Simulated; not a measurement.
# O6W2Be4B2, PBE: a self-consistent calculation at fixed positions

Program: an electronic-structure code (development build), plane waves with its own PAW datasets. The cell is disordered. It was generated, and needn't be a real material.

## Input

Lengths are in Å, energies in eV and positions fractional. Keys for the starting density, mixing and convergence are left out.

```yaml
crystal:
  lattice:
    - [5.284076, -1.539183, -0.584046]
    - [-0.003373, 5.331762, -0.519584]
    - [-0.133119, 0.864984, 5.511103]
  atoms:
    - { symbol: O, position: [0.27933, 0.807395, 0.476247] }
    - { symbol: O, position: [0.443194, 0.442693, 0.505106] }
    - { symbol: W, position: [0.865242, 0.293513, 0.204675] }
    - { symbol: W, position: [0.188276, 0.794589, 0.946753] }
    - { symbol: Be, position: [0.911275, 0.383048, 0.679386] }
    - { symbol: Be, position: [0.604328, 0.617827, 0.966716] }
    - { symbol: Be, position: [0.235994, 0.307175, 0.94562] }
    - { symbol: Be, position: [0.836019, 0.768841, 0.567488] }
    - { symbol: B, position: [0.551835, 0.818389, 0.289225] }
    - { symbol: B, position: [0.547221, 0.248297, 0.795863] }
    - { symbol: O, position: [0.642644, 0.050468, 0.563223] }
    - { symbol: O, position: [0.829443, 0.003647, 0.858321] }
    - { symbol: O, position: [0.886641, 0.833498, 0.214607] }
    - { symbol: O, position: [0.223103, 0.099603, 0.588153] }
kpoints:
  mp_grid: { grid: [4, 4, 4], shift: [0.5, 0.0, 0.5] }
magnetization:
  spin_polarized: false
scf:
  occupations: { method: fermi_dirac }
  lower_state_search: "off"
hamiltonian:
  pseudopotentials: { kind: paw }
  xc: pbe
basis:
  ecutwfc: 420
```

## Result

- Free energy: -24831.0378 eV per cell, -1773.6456 eV per atom (its zero depends on the PAW datasets)
- Energy extrapolated to zero smearing: -24830.8994 eV per cell
- Valence electrons: 78
- k-points at the start of the run: 32
- Spin: not polarised

Electrons near each atom are the smooth valence density's integral over a sphere (radii in Å: O 0.95, W 1.40, Be 1.31, B 1.15). The spheres may overlap, only waves up to 11 Å⁻¹ are summed, and the values aren't ionic charges.

| Atom | Electrons |
|---|---|
| O 1 | 5.33 |
| O 2 | 5.34 |
| W 3 | 11.87 |
| W 4 | 11.96 |
| Be 5 | 1.84 |
| Be 6 | 1.79 |
| Be 7 | 1.78 |
| Be 8 | 1.82 |
| B 9 | 2.42 |
| B 10 | 2.46 |
| O 11 | 5.50 |
| O 12 | 5.49 |
| O 13 | 5.50 |
| O 14 | 5.39 |

Long-wave Fourier components of the smooth valence density, as its integral over the cell times exp(-iG·r), in electrons:

| h k l | d, Å | Re | Im |
|---|---|---|---|
| 0 0 1 | 5.498 | -1.15 | -1.42 |
| 1 0 0 | 5.264 | 6.15 | 0.49 |
| 0 1 0 | 5.162 | 13.0 | 2.71 |
| 1 -1 0 | 4.288 | -8.96 | -0.24 |
| 1 0 -1 | 4.150 | 4.45 | 9.79 |
| 0 1 1 | 3.789 | -1.09 | 12.5 |
| 0 1 -1 | 3.738 | 0.34 | -0.46 |
| 1 -1 -1 | 3.642 | -8.73 | -3.73 |
| 1 0 1 | 3.530 | 21.4 | -2.46 |
| 1 1 0 | 3.282 | 15.7 | 3.30 |
| 1 -1 1 | 3.170 | -0.97 | 2.58 |
| 1 1 -1 | 2.938 | 11.5 | 1.55 |
| 0 0 2 | 2.749 | 6.95 | -1.95 |
| 1 1 1 | 2.711 | -0.99 | 1.14 |

This state isn't known to be the ground state.
